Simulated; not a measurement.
# K2Te2Ag2, a composed functional: a self-consistent calculation at fixed positions

Program: an electronic-structure code (development build), plane waves with its own PAW datasets. The cell is a known structure type with other elements put in, at an estimated volume. It was generated, and needn't be a real material.

## Input

Lengths are in Å, energies in eV and positions fractional. Keys for the starting density, mixing and convergence are left out.

```yaml
crystal:
  lattice:
    - [3.318556, 4.142676, 0.0]
    - [3.318556, -4.142676, 0.0]
    - [0.0, 0.0, -6.818783]
  atoms:
    - { symbol: K, position: [0.3655, 0.6345, 0.75] }
    - { symbol: K, position: [0.6345, 0.3655, 0.25] }
    - { symbol: Te, position: [0.7847, 0.2153, 0.75] }
    - { symbol: Te, position: [0.2153, 0.7847, 0.25] }
    - { symbol: Ag, position: [0.0, 0.0, 0.0] }
    - { symbol: Ag, position: [0.0, 0.0, 0.5] }
kpoints:
  mp_grid: { grid: [2, 2, 2], shift: [0, 0, 0] }
magnetization:
  spin_polarized: false
scf:
  occupations: { method: fermi_dirac }
hamiltonian:
  pseudopotentials: { kind: paw }
  xc: { exchange: pbe, correlation: pbe, exx: { coeff: 0.449 } }
basis:
  ecutwfc: 420
```

## Result

The hybrid ran on the mesh above. Its free energy and density were then corrected to a 4×4×3 mesh, by adding the change that a PBE run showed between the two meshes.

- Free energy: -32247.0308 eV per cell, -5374.5051 eV per atom (its zero depends on the PAW datasets)
- Valence electrons: 88
- k-points at the start of the run: 6
- Spin: not polarised

Electrons near each atom are the smooth valence density's integral over a sphere (radii in Å: K 1.40, Te 1.40, Ag 1.40). The spheres may overlap, only waves up to 11 Å⁻¹ are summed, and the values aren't ionic charges.

| Atom | Electrons |
|---|---|
| K 1 | 7.84 |
| K 2 | 7.84 |
| Te 3 | 14.37 |
| Te 4 | 14.37 |
| Ag 5 | 18.28 |
| Ag 6 | 18.28 |

Long-wave Fourier components of the smooth valence density, as the integral over the cell of the density times exp(-iG·r), in electrons:

| h k l | d, Å | Re | Im |
|---|---|---|---|
| 0 1 0 | 5.180 | 29.1 | 0.00 |
| 1 0 0 | 5.180 | 29.1 | 0.00 |
| 1 -1 0 | 4.143 | 7.02 | 0.00 |
| 0 1 1 | 4.125 | 13.8 | 0.00 |
| 0 1 -1 | 4.125 | -13.8 | 0.00 |
| 1 0 1 | 4.125 | -13.8 | 0.00 |
| 1 0 -1 | 4.125 | 13.8 | 0.00 |
| 1 -1 1 | 3.541 | -20.5 | 0.00 |
| 1 -1 -1 | 3.541 | 20.5 | 0.00 |
| 0 0 2 | 3.409 | -4.73 | 0.00 |
| 1 1 0 | 3.319 | 58.2 | 0.00 |
| 0 1 2 | 2.848 | 27.0 | 0.00 |
| 0 1 -2 | 2.848 | 27.0 | 0.00 |
| 1 0 2 | 2.848 | 27.0 | 0.00 |

This state isn't known to be the ground state.
